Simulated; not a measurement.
# Pt6Cr2, a composed functional: a self-consistent calculation at fixed positions

Program: an electronic-structure code (development build), plane waves with its own PAW datasets. The cell matches entry 1524103 of the Crystallography Open Database, at 1.015 times its volume per atom.

## Input

Lengths are in Å, energies in eV and positions fractional. Keys for the starting density, mixing and convergence are left out.

```yaml
crystal:
  lattice:
    - [3.89217508, 0.0, 0.0]
    - [0.0, 7.78435016, 0.0]
    - [0.0, 0.0, 3.89217508]
  atoms:
    - { symbol: Pt, position: [0.0, 0.25, 0.5] }
    - { symbol: Pt, position: [0.0, 0.75, 0.5] }
    - { symbol: Pt, position: [0.5, 0.0, 0.5] }
    - { symbol: Pt, position: [0.5, 0.5, 0.5] }
    - { symbol: Pt, position: [0.5, 0.25, 0.0] }
    - { symbol: Pt, position: [0.5, 0.75, 0.0] }
    - { symbol: Cr, position: [0.0, 0.0, 0.0], spin: 3.0 }
    - { symbol: Cr, position: [0.0, 0.5, 0.0], spin: 3.0 }
kpoints:
  mp_grid: { grid: [5, 3, 5], shift: [0.0, 0.0, 0.0] }
magnetization:
  spin_polarized: true
scf:
  occupations: { method: tetrahedron }
hamiltonian:
  pseudopotentials: { kind: paw }
  xc:
    exchange: { pbe: { weight: 1.0, kappa: 1.165, mu: 0.2155 } }
    correlation: { pbesol: 1.0 }
basis:
  ecutwfc: 420
```

## Result

- Free energy: -82011.3473 eV per cell, -10251.4184 eV per atom (its zero depends on the PAW datasets)
- Valence electrons: 136
- k-points at the start of the run: 12
- Spin: collinear
- Total spin moment of the cell: about 5.0 μB

Electrons near each atom are the smooth valence density's integral over a sphere (radii in Å: Pt 1.40, Cr 1.40). The spheres may overlap, only waves up to 11 Å⁻¹ are summed, and the values aren't ionic charges. The spin moments are the program's own, from other spheres that don't overlap.

| Atom | Electrons | Spin moment, μB |
|---|---|---|
| Pt 1 | 17.15 | -0.07 |
| Pt 2 | 17.15 | -0.07 |
| Pt 3 | 17.15 | -0.09 |
| Pt 4 | 17.15 | -0.09 |
| Pt 5 | 17.15 | -0.07 |
| Pt 6 | 17.15 | -0.07 |
| Cr 7 | 13.35 | 2.67 |
| Cr 8 | 13.35 | 2.67 |

Long-wave Fourier components of the smooth valence density, as its integral over the cell times exp(-iG·r), in electrons:

| h k l | d, Å | Re | Im |
|---|---|---|---|
| 0 0 1 | 3.892 | -4.72 | 0.00 |
| 0 2 0 | 3.892 | -4.73 | 0.00 |
| 1 0 0 | 3.892 | -4.72 | 0.00 |
| 0 2 1 | 2.752 | -2.31 | 0.00 |
| 0 2 -1 | 2.752 | -2.31 | 0.00 |
| 1 0 1 | 2.752 | -2.32 | 0.00 |
| 1 0 -1 | 2.752 | -2.32 | 0.00 |
| 1 2 0 | 2.752 | -2.31 | 0.00 |
| 1 -2 0 | 2.752 | -2.31 | 0.00 |
| 1 2 1 | 2.247 | 60.8 | 0.00 |
| 1 2 -1 | 2.247 | 60.8 | 0.00 |
| 1 -2 1 | 2.247 | 60.8 | 0.00 |
| 1 -2 -1 | 2.247 | 60.8 | 0.00 |
| 0 0 2 | 1.946 | 49.2 | 0.00 |

This state isn't known to be the ground state.
